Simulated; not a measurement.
# Te4Th2I4, a composed functional: a self-consistent calculation at fixed positions

Program: an electronic-structure code (development build), plane waves with its own PAW datasets. The cell matches entry 1526370 of the Crystallography Open Database, at 1.013 times its volume per atom.

## Input

Lengths are in Å, energies in eV and positions fractional. Keys for the starting density, mixing and convergence are left out.

```yaml
crystal:
  lattice:
    - [7.674503, 0.0, 0.0]
    - [3.837251, -7.198487, 0.0]
    - [2.814992, 0.0, -7.231276]
  atoms:
    - { symbol: Te, position: [0.1343, 0.0, 0.6549] }
    - { symbol: Te, position: [0.8657, 0.0, 0.3451] }
    - { symbol: Th, position: [0.1415, 0.717, 0.0] }
    - { symbol: Th, position: [0.8585, 0.283, 0.0] }
    - { symbol: Te, position: [0.6537, 0.0, 0.125] }
    - { symbol: Te, position: [0.3463, 0.0, 0.875] }
    - { symbol: I, position: [0.4366, 0.5846, 0.2549] }
    - { symbol: I, position: [0.9788, 0.5846, 0.7451] }
    - { symbol: I, position: [0.5634, 0.4154, 0.7451] }
    - { symbol: I, position: [0.0212, 0.4154, 0.2549] }
kpoints:
  mp_grid: { grid: [3, 3, 3], shift: [0.0, 0.5, 0.5] }
magnetization:
  spin_polarized: false
scf:
  occupations: { method: fermi_dirac }
  lower_state_search: "off"
hamiltonian:
  pseudopotentials: { kind: paw }
  xc:
    exchange: { pbe: { weight: 1.0, kappa: 1.293, mu: 0.2153 } }
    correlation: pbe
basis:
  ecutwfc: 420
```

## Result

- Free energy: -84481.5819 eV per cell, -8448.1582 eV per atom (its zero depends on the PAW datasets)
- Energy extrapolated to zero smearing: -84481.5793 eV per cell
- Valence electrons: 156
- k-points at the start of the run: 10
- Spin: not polarised

Electrons near each atom are the smooth valence density's integral over a sphere (radii in Å: Te 1.40, Th 1.40, I 1.40). The spheres may overlap, only waves up to 11 Å⁻¹ are summed, and the values aren't ionic charges.

| Atom | Electrons |
|---|---|
| Te 1 | 14.12 |
| Te 2 | 14.12 |
| Th 3 | 8.48 |
| Th 4 | 8.48 |
| Te 5 | 14.12 |
| Te 6 | 14.12 |
| I 7 | 15.14 |
| I 8 | 15.14 |
| I 9 | 15.14 |
| I 10 | 15.14 |

Long-wave Fourier components of the smooth valence density, as its integral over the cell times exp(-iG·r), in electrons:

| h k l | d, Å | Re | Im |
|---|---|---|---|
| 0 0 1 | 7.231 | 21.3 | 0.00 |
| 0 1 0 | 7.199 | 0.63 | 0.00 |
| 1 1 0 | 6.405 | 16.0 | 0.00 |
| 1 0 0 | 6.405 | 16.0 | 0.00 |
| 1 0 1 | 5.825 | 7.07 | 0.00 |
| 1 1 1 | 5.825 | 7.07 | 0.00 |
| 0 1 1 | 5.102 | 2.19 | 0.00 |
| 0 1 -1 | 5.102 | 2.19 | 0.00 |
| 1 0 -1 | 4.169 | -25.4 | 0.00 |
| 1 1 -1 | 4.169 | -25.4 | 0.00 |
| 1 2 0 | 3.985 | -12.8 | 0.00 |
| 1 -1 0 | 3.985 | -12.8 | 0.00 |
| 1 2 1 | 3.833 | 34.1 | 0.00 |
| 1 -1 1 | 3.833 | 34.1 | 0.00 |

This state isn't known to be the ground state.
